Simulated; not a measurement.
# Se2Ta2, BLYP: a self-consistent calculation at fixed positions

Program: an electronic-structure code (development build), plane waves with its own PAW datasets. The system is an isolated atom, molecule or cluster in a periodic box.

## Input

Lengths are in Å, energies in eV and positions fractional. Keys for the starting density, mixing and convergence are left out.

```yaml
crystal:
  lattice:
    - [11.923938, 0.0, 0.0]
    - [0.0, 10.155355, 0.0]
    - [0.0, 0.0, 11.972819]
  atoms:
    - { symbol: Se, position: [0.631655183, 0.432493098, 0.456693029] }
    - { symbol: Ta, position: [0.540763657, 0.567506902, 0.633159023] }
    - { symbol: Se, position: [0.368344817, 0.442262158, 0.566224824] }
    - { symbol: Ta, position: [0.419648816, 0.493007646, 0.366840977] }
kpoints:
  mp_grid: { grid: [1, 1, 1], shift: [0.0, 0.0, 0.0] }
magnetization:
  spin_polarized: false
scf:
  occupations: { method: fermi_dirac, width: 0.0115 }
  lower_state_search: "off"
hamiltonian:
  pseudopotentials: { kind: paw }
  xc: blyp
basis:
  ecutwfc: 420
```

## Result

- Free energy: -30864.9766 eV per cell, -7716.2442 eV per atom (its zero depends on the PAW datasets)
- Energy extrapolated to zero smearing: -30864.9766 eV per cell
- Valence electrons: 58
- k-points at the start of the run: 1
- Spin: not polarised

Electrons near each atom are the smooth valence density's integral over a sphere (radii in Å: Se 1.40, Ta 1.40). The spheres may overlap, only waves up to 11 Å⁻¹ are summed, and the values aren't ionic charges.

| Atom | Electrons |
|---|---|
| Se 1 | 14.81 |
| Ta 2 | 10.79 |
| Se 3 | 15.02 |
| Ta 4 | 10.78 |

Long-wave Fourier components of the smooth valence density, as its integral over the cell times exp(-iG·r), in electrons:

| h k l | d, Å | Re | Im |
|---|---|---|---|
| 0 0 1 | 11.973 | -45.8 | 2.09 |
| 1 0 0 | 11.924 | -43.7 | -2.77 |
| 0 1 0 | 10.155 | -51.3 | -7.48 |
| 1 0 1 | 8.449 | 35.0 | -0.93 |
| 1 0 -1 | 8.449 | 32.5 | 3.39 |
| 0 1 1 | 7.745 | 37.4 | 6.71 |
| 0 1 -1 | 7.745 | 43.9 | 9.27 |
| 1 1 0 | 7.731 | 37.9 | 6.81 |
| 1 -1 0 | 7.731 | 39.4 | -0.67 |
| 1 1 1 | 6.495 | -27.8 | -8.04 |
| 1 1 -1 | 6.495 | -31.8 | -4.11 |
| 1 -1 1 | 6.495 | -34.2 | 7.65 |
| 1 -1 -1 | 6.495 | -25.9 | -1.80 |
| 0 0 2 | 5.986 | 20.1 | -3.14 |

This state isn't known to be the ground state.
